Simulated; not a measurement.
# LiAl2O5SeCl, r2SCAN: a self-consistent calculation at fixed positions

Program: an electronic-structure code (development build), plane waves with its own PAW datasets. The cell is a crystal's, with a point defect. It was generated, and needn't be a real material.

## Input

Lengths are in Å, energies in eV and positions fractional. Keys for the starting density, mixing and convergence are left out.

```yaml
crystal:
  lattice:
    - [5.466113, 0.001691, 0.000867]
    - [-2.731592, 4.730247, 0.004052]
    - [0.001217, 0.007268, 7.676551]
  atoms:
    - { symbol: Li, position: [0.961103, 0.953755, 0.995508] }
    - { symbol: Al, position: [0.322616, 0.709608, 0.007189] }
    - { symbol: Al, position: [0.705997, 0.310474, 0.986459] }
    - { symbol: O, position: [0.015691, 0.629989, 0.134183] }
    - { symbol: O, position: [0.397996, 0.385038, 0.155116] }
    - { symbol: O, position: [0.635395, 0.992325, 0.123988] }
    - { symbol: O, position: [0.312875, 0.991744, 0.867808] }
    - { symbol: Se, position: [0.644344, 0.620362, 0.868073] }
    - { symbol: O, position: [0.022563, 0.349624, 0.892104] }
    - { symbol: Cl, position: [0.982273, 0.980412, 0.527574] }
kpoints:
  mp_grid: { grid: [4, 4, 3], shift: [0.0, 0.5, 0.5] }
magnetization:
  spin_polarized: false
scf:
  occupations: { method: methfessel_paxton, width: 0.0688 }
  lower_state_search: "off"
hamiltonian:
  pseudopotentials: { kind: paw }
  xc: r2scan
total_charge: 1
basis:
  ecutwfc: 500
```

## Result

- Free energy: -10682.3642 eV per cell, -1068.2364 eV per atom (its zero depends on the PAW datasets)
- Energy extrapolated to zero smearing: -10682.3636 eV per cell
- Valence electrons: 61
- k-points at the start of the run: 24
- Spin: not polarised

Electrons near each atom are the smooth valence density's integral over a sphere (radii in Å: Li 1.40, Al 1.40, O 0.95, Se 1.40, Cl 1.28). The spheres may overlap, only waves up to 11 Å⁻¹ are summed, and the values aren't ionic charges.

| Atom | Electrons |
|---|---|
| Li 1 | 3.46 |
| Al 2 | 3.44 |
| Al 3 | 3.33 |
| O 4 | 5.50 |
| O 5 | 5.24 |
| O 6 | 5.56 |
| O 7 | 5.48 |
| Se 8 | 14.97 |
| O 9 | 5.56 |
| Cl 10 | 5.71 |

Long-wave Fourier components of the smooth valence density, as its integral over the cell times exp(-iG·r), in electrons:

| h k l | d, Å | Re | Im |
|---|---|---|---|
| 0 0 1 | 7.676 | 30.2 | 6.82 |
| 1 0 0 | 4.734 | -0.99 | 6.30 |
| 1 -1 0 | 4.732 | 11.4 | -1.93 |
| 0 1 0 | 4.731 | -3.26 | 7.05 |
| 1 0 1 | 4.032 | -10.6 | 2.61 |
| 0 1 1 | 4.031 | -12.6 | 1.86 |
| 1 -1 -1 | 4.029 | -2.90 | -8.24 |
| 1 0 -1 | 4.027 | -3.40 | 4.89 |
| 1 -1 1 | 4.027 | 1.14 | 7.29 |
| 0 1 -1 | 4.024 | -5.26 | 5.48 |
| 0 0 2 | 3.838 | 5.53 | 6.37 |
| 0 1 2 | 2.983 | 2.72 | -5.25 |
| 1 0 2 | 2.983 | 3.62 | -1.91 |
| 1 -1 -2 | 2.982 | -0.23 | -5.99 |

This state isn't known to be the ground state.
